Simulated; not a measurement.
# SbRh2, a composed functional: a self-consistent calculation at fixed positions

Program: an electronic-structure code (development build), plane waves with its own PAW datasets. The cell is a known structure type with other elements put in, at an estimated volume. It was generated, and needn't be a real material.

## Input

Lengths are in Å, energies in eV and positions fractional. Keys for the starting density, mixing and convergence are left out.

```yaml
crystal:
  lattice:
    - [0.0, 2.95558, 2.95558]
    - [2.95558, 0.0, 2.95558]
    - [2.95558, 2.95558, 0.0]
  atoms:
    - { symbol: Sb, position: [0.0, 0.0, 0.0] }
    - { symbol: Rh, position: [0.25, 0.25, 0.25] }
    - { symbol: Rh, position: [0.75, 0.75, 0.75] }
kpoints:
  mp_grid: { grid: [3, 3, 3], shift: [0, 0, 0] }
magnetization:
  spin_polarized: false
scf:
  occupations: { method: fermi_dirac }
hamiltonian:
  pseudopotentials: { kind: paw }
  xc: { exchange: pbe, correlation: pbe, exx: { coeff: 0.189 } }
basis:
  ecutwfc: 420
```

## Result

The hybrid ran on the mesh above. Its free energy and density were then corrected to a 5×5×5 mesh, by adding the change that a PBE run showed between the two meshes.

- Free energy: -19296.1507 eV per cell, -6432.0502 eV per atom (its zero depends on the PAW datasets)
- Valence electrons: 49
- k-points at the start of the run: 4
- Spin: not polarised

Electrons near each atom are the smooth valence density's integral over a sphere (radii in Å: Sb 1.40, Rh 1.40). The spheres may overlap, only waves up to 11 Å⁻¹ are summed, and the values aren't ionic charges.

| Atom | Electrons |
|---|---|
| Sb 1 | 13.64 |
| Rh 2 | 16.50 |
| Rh 3 | 16.50 |

Long-wave Fourier components of the smooth valence density, as the integral over the cell of the density times exp(-iG·r), in electrons:

| h k l | d, Å | Re | Im |
|---|---|---|---|
| 1 1 1 | 3.413 | 9.71 | 0.00 |
| 0 0 1 | 3.413 | 9.71 | 0.00 |
| 0 1 0 | 3.413 | 9.71 | 0.00 |
| 1 0 0 | 3.413 | 9.71 | 0.00 |
| 0 1 1 | 2.956 | -12.4 | 0.00 |
| 1 0 1 | 2.956 | -12.4 | 0.00 |
| 1 1 0 | 2.956 | -12.4 | 0.00 |
| 1 1 2 | 2.090 | 20.5 | 0.00 |
| 1 2 1 | 2.090 | 20.5 | 0.00 |
| 1 -1 0 | 2.090 | 20.5 | 0.00 |
| 2 1 1 | 2.090 | 20.5 | 0.00 |
| 0 1 -1 | 2.090 | 20.5 | 0.00 |
| 1 0 -1 | 2.090 | 20.5 | 0.00 |
| 1 2 2 | 1.782 | 4.99 | 0.00 |

This state isn't known to be the ground state.
